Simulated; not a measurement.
# PdO2Ag2, PBE0 with spin-orbit coupling: a self-consistent calculation at fixed positions

Program: an electronic-structure code (development build), plane waves with its own PAW datasets. The cell is strained, with displaced atoms. It was generated, and needn't be a real material.

## Input

Lengths are in Å, energies in eV and positions fractional. Keys for the starting density, mixing and convergence are left out.

```yaml
crystal:
  lattice:
    - [-0.013363, 2.95559, -0.005865]
    - [4.506375, -0.020236, -0.037033]
    - [2.286739, 1.477326, -4.809551]
  atoms:
    - { symbol: Pd, position: [0.952739, 0.010677, 0.999443] }
    - { symbol: O, position: [0.344143, 0.8727, 0.288278] }
    - { symbol: O, position: [0.65239, 0.173211, 0.715533] }
    - { symbol: Ag, position: [0.38986, 0.315923, 0.297339] }
    - { symbol: Ag, position: [0.657642, 0.646376, 0.704142] }
kpoints:
  mp_grid: { grid: [4, 3, 2], shift: [0, 0, 0] }
magnetization:
  noncollinear: true
  spin_orbit: true
scf:
  occupations: { method: cold, width: 0.1734 }
hamiltonian:
  pseudopotentials: { kind: paw_fr }
  xc: pbe0
basis:
  ecutwfc: 420
```

## Result

The hybrid ran on the mesh above. Its free energy and density were then corrected to a 6×5×4 mesh, by adding the change that a PBE run showed between the two meshes.

- Free energy: -23288.0339 eV per cell, -4657.6068 eV per atom (its zero depends on the PAW datasets)
- Valence electrons: 68
- k-points at the start of the run: 14
- Spin: spinor wavefunctions, with every site's spin moment under 0.01 μB

Electrons near each atom are the smooth valence density's integral over a sphere (radii in Å: Pd 1.40, O 0.95, Ag 1.40). The spheres may overlap, only waves up to 11 Å⁻¹ are summed, and the values aren't ionic charges.

| Atom | Electrons |
|---|---|
| Pd 1 | 17.80 |
| O 2 | 5.72 |
| O 3 | 5.72 |
| Ag 4 | 18.16 |
| Ag 5 | 18.10 |

Long-wave Fourier components of the smooth valence density, as its integral over the cell times exp(-iG·r), in electrons:

| h k l | d, Å | Re | Im |
|---|---|---|---|
| 0 0 1 | 4.788 | 3.29 | 0.12 |
| 0 1 1 | 4.103 | 0.22 | -4.26 |
| 0 1 0 | 4.051 | 4.61 | -3.58 |
| 1 0 1 | 2.827 | -7.66 | 5.22 |
| 1 0 0 | 2.821 | -10.2 | 5.59 |
| 0 1 2 | 2.625 | 23.6 | 2.80 |
| 0 1 -1 | 2.584 | 24.5 | 2.93 |
| 1 -1 0 | 2.482 | 22.0 | -3.32 |
| 1 1 1 | 2.461 | 23.4 | 2.56 |
| 0 0 2 | 2.394 | -14.6 | 0.38 |
| 0 2 1 | 2.253 | 33.8 | 1.34 |
| 1 -1 -1 | 2.208 | 7.96 | 3.75 |
| 1 1 2 | 2.200 | 3.86 | 2.06 |
| 1 -1 1 | 2.198 | 0.72 | 5.65 |

This state isn't known to be the ground state.
